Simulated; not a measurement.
# P4Eu4Pd4, r2SCAN: a self-consistent calculation at fixed positions

Program: an electronic-structure code (development build), plane waves with its own PAW datasets. The cell is a known structure type with other elements put in, at an estimated volume. It was generated, and needn't be a real material.

## Input

Lengths are in Å, energies in eV and positions fractional. Keys for the starting density, mixing and convergence are left out.

```yaml
crystal:
  lattice:
    - [7.234922, 0.0, 0.0]
    - [0.0, 4.569687, 0.0]
    - [0.0, 0.0, 7.831185]
  atoms:
    - { symbol: P, position: [0.2923, 0.25, 0.4059] }
    - { symbol: P, position: [0.2077, 0.75, 0.9059] }
    - { symbol: P, position: [0.7923, 0.25, 0.0941] }
    - { symbol: P, position: [0.7077, 0.75, 0.5941] }
    - { symbol: Eu, position: [0.9969, 0.25, 0.7067] }
    - { symbol: Eu, position: [0.5031, 0.75, 0.2067] }
    - { symbol: Eu, position: [0.4969, 0.25, 0.7933] }
    - { symbol: Eu, position: [0.0031, 0.75, 0.2933] }
    - { symbol: Pd, position: [0.1859, 0.25, 0.0785] }
    - { symbol: Pd, position: [0.3141, 0.75, 0.5785] }
    - { symbol: Pd, position: [0.6859, 0.25, 0.4215] }
    - { symbol: Pd, position: [0.8141, 0.75, 0.9215] }
kpoints:
  mp_grid: { grid: [3, 4, 3], shift: [0.5, 0.0, 0.5] }
magnetization:
  spin_polarized: false
scf:
  occupations: { method: fermi_dirac }
  lower_state_search: standard
hamiltonian:
  pseudopotentials: { kind: paw }
  xc: r2scan
basis:
  ecutwfc: 500
```

## Result

- Free energy: -66084.3418 eV per cell, -5507.0285 eV per atom (its zero depends on the PAW datasets)
- Energy extrapolated to zero smearing: -66084.1311 eV per cell
- Valence electrons: 160
- k-points at the start of the run: 19 (the crystal's symmetry wasn't imposed)
- Spin: not polarised

Electrons near each atom are the smooth valence density's integral over a sphere (radii in Å: P 1.39, Eu 1.40, Pd 1.40). The spheres may overlap, only waves up to 11 Å⁻¹ are summed, and the values aren't ionic charges.

| Atom | Electrons |
|---|---|
| P 1 | 4.42 |
| P 2 | 4.42 |
| P 3 | 4.42 |
| P 4 | 4.42 |
| Eu 5 | 14.64 |
| Eu 6 | 14.64 |
| Eu 7 | 14.64 |
| Eu 8 | 14.64 |
| Pd 9 | 17.27 |
| Pd 10 | 17.27 |
| Pd 11 | 17.27 |
| Pd 12 | 17.27 |

Long-wave Fourier components of the smooth valence density, as the integral over the cell of the density times exp(-iG·r), in electrons:

| h k l | d, Å | Re | Im |
|---|---|---|---|
| 1 0 1 | 5.314 | 10.0 | 0.00 |
| 1 0 -1 | 5.314 | 10.0 | 0.00 |
| 0 1 1 | 3.947 | 12.5 | 0.00 |
| 0 1 -1 | 3.947 | -12.5 | 0.00 |
| 0 0 2 | 3.916 | -5.18 | 0.00 |
| 2 0 0 | 3.618 | -1.08 | 0.00 |
| 1 1 1 | 3.465 | -34.7 | 0.00 |
| 1 1 -1 | 3.465 | -34.7 | 0.00 |
| 1 -1 1 | 3.465 | 34.7 | 0.00 |
| 1 -1 -1 | 3.465 | 34.7 | 0.00 |
| 1 0 2 | 3.444 | -30.8 | 0.00 |
| 1 0 -2 | 3.444 | 30.8 | 0.00 |
| 2 0 1 | 3.284 | -16.2 | 0.00 |
| 2 0 -1 | 3.284 | 16.2 | 0.00 |

This state isn't known to be the ground state. Spin polarisation was switched off, and a magnetic state may lie much lower.
